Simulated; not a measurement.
# Pt3Ho, r2SCAN: a self-consistent calculation at fixed positions

Program: an electronic-structure code (development build), plane waves with its own PAW datasets. The cell is a known structure type with other elements put in, at an estimated volume. It was generated, and needn't be a real material.

## Input

Lengths are in Å, energies in eV and positions fractional. Keys for the starting density, mixing and convergence are left out.

```yaml
crystal:
  lattice:
    - [4.10463, 0.0, 0.0]
    - [0.0, 4.10463, 0.0]
    - [0.0, 0.0, 4.10463]
  atoms:
    - { symbol: Pt, position: [0.0, 0.5, 0.5] }
    - { symbol: Pt, position: [0.5, 0.0, 0.5] }
    - { symbol: Pt, position: [0.5, 0.5, 0.0] }
    - { symbol: Ho, position: [0.0, 0.0, 0.0] }
kpoints:
  mp_grid: { grid: [5, 5, 5], shift: [0.0, 0.0, 0.0] }
magnetization:
  spin_polarized: false
scf:
  occupations: { method: fermi_dirac }
  lower_state_search: standard
hamiltonian:
  pseudopotentials: { kind: paw }
  xc: r2scan
basis:
  ecutwfc: 500
```

## Result

- Free energy: -48942.1101 eV per cell, -12235.5275 eV per atom (its zero depends on the PAW datasets)
- Valence electrons: 75
- Spin: not polarised

Electrons near each atom are the smooth valence density's integral over a sphere (radii in Å: Pt 1.40, Ho 1.40). The spheres may overlap, only waves up to 11 Å⁻¹ are summed, and the values aren't ionic charges.

| Atom | Electrons |
|---|---|
| Pt 1 | 17.02 |
| Pt 2 | 17.02 |
| Pt 3 | 17.02 |
| Ho 4 | 19.10 |

Long-wave Fourier components of the smooth valence density, as its integral over the cell times exp(-iG·r), in electrons:

| h k l | d, Å | Re | Im |
|---|---|---|---|
| 0 0 1 | 4.105 | 2.53 | 0.00 |
| 0 1 0 | 4.105 | 2.53 | 0.00 |
| 1 0 0 | 4.105 | 2.53 | 0.00 |
| 0 1 1 | 2.902 | 2.64 | 0.00 |
| 0 1 -1 | 2.902 | 2.64 | 0.00 |
| 1 0 1 | 2.902 | 2.64 | 0.00 |
| 1 0 -1 | 2.902 | 2.64 | 0.00 |
| 1 1 0 | 2.902 | 2.64 | 0.00 |
| 1 -1 0 | 2.902 | 2.64 | 0.00 |
| 1 1 1 | 2.370 | 36.0 | 0.00 |
| 1 1 -1 | 2.370 | 36.0 | 0.00 |
| 1 -1 1 | 2.370 | 36.0 | 0.00 |
| 1 -1 -1 | 2.370 | 36.0 | 0.00 |
| 0 0 2 | 2.052 | 29.6 | 0.00 |

This state isn't known to be the ground state.
